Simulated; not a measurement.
# NaRu2Ge2, a composed functional: a self-consistent calculation at fixed positions

Program: an electronic-structure code (development build), plane waves with its own PAW datasets. The cell is a known structure type with other elements put in, then strained and with its atoms displaced. It was generated, and needn't be a real material.

## Input

Lengths are in Å, energies in eV and positions fractional. Keys for the starting density, mixing and convergence are left out.

```yaml
crystal:
  lattice:
    - [-0.00403, 4.257238, 0.021711]
    - [4.249822, -0.00403, -0.00037]
    - [2.123328, 2.101294, -4.977099]
  atoms:
    - { symbol: Na, position: [0.006598, 0.028608, 0.002799], spin: 0.0 }
    - { symbol: Ru, position: [0.731277, 0.275341, 0.511421], spin: 2.0 }
    - { symbol: Ru, position: [0.231959, 0.755133, 0.505478], spin: 2.0 }
    - { symbol: Ge, position: [0.394862, 0.372623, 0.238346], spin: 0.0 }
    - { symbol: Ge, position: [0.614827, 0.634967, 0.764596], spin: 0.0 }
kpoints:
  mp_grid: { grid: [3, 3, 2], shift: [0, 0, 0] }
magnetization:
  spin_polarized: true
scf:
  occupations: { method: fermi_dirac, width: 0.1305 }
hamiltonian:
  pseudopotentials: { kind: paw }
  xc:
    exchange: hjs_pbesol
    correlation: pbesol
    exx: { coeff: 0.151, omega: 0.156 }
basis:
  ecutwfc: 420
```

## Result

The hybrid ran on the mesh above. Its free energy and density were then corrected to a 5×5×4 mesh, by adding the change that a PBEsol run showed between the two meshes.

- Free energy: -21656.1042 eV per cell, -4331.2208 eV per atom (its zero depends on the PAW datasets)
- Valence electrons: 69
- k-points at the start of the run: 10
- Spin: collinear
- Total spin moment of the cell: about 0.4 μB

Electrons near each atom are the smooth valence density's integral over a sphere (radii in Å: Na 1.40, Ru 1.40, Ge 1.40). The spheres may overlap, only waves up to 11 Å⁻¹ are summed, and the values aren't ionic charges. The spin moments are the program's own, from other spheres that don't overlap.

| Atom | Electrons | Spin moment, μB |
|---|---|---|
| Na 1 | 8.32 | -0.01 |
| Ru 2 | 15.19 | 0.25 |
| Ru 3 | 15.19 | 0.23 |
| Ge 4 | 13.31 | -0.02 |
| Ge 5 | 13.39 | -0.02 |

Long-wave Fourier components of the smooth valence density, as its integral over the cell times exp(-iG·r), in electrons:

| h k l | d, Å | Re | Im |
|---|---|---|---|
| 0 0 1 | 4.988 | -16.6 | 1.25 |
| 1 0 0 | 3.930 | -9.70 | 0.20 |
| 0 1 1 | 3.910 | -8.20 | -1.15 |
| 0 1 0 | 3.909 | -9.20 | -0.81 |
| 1 0 1 | 3.901 | -8.41 | 0.14 |
| 1 -1 0 | 3.010 | 6.91 | -3.30 |
| 1 1 1 | 3.005 | 6.51 | -2.17 |
| 1 0 -1 | 2.634 | 16.8 | -0.31 |
| 0 1 2 | 2.619 | 14.2 | -1.41 |
| 0 1 -1 | 2.619 | 18.9 | -1.20 |
| 1 0 2 | 2.608 | 18.4 | -1.05 |
| 1 -1 -1 | 2.586 | 25.8 | 5.28 |
| 1 1 0 | 2.582 | 23.5 | -1.09 |
| 1 -1 1 | 2.569 | 21.4 | 3.37 |

This state isn't known to be the ground state.
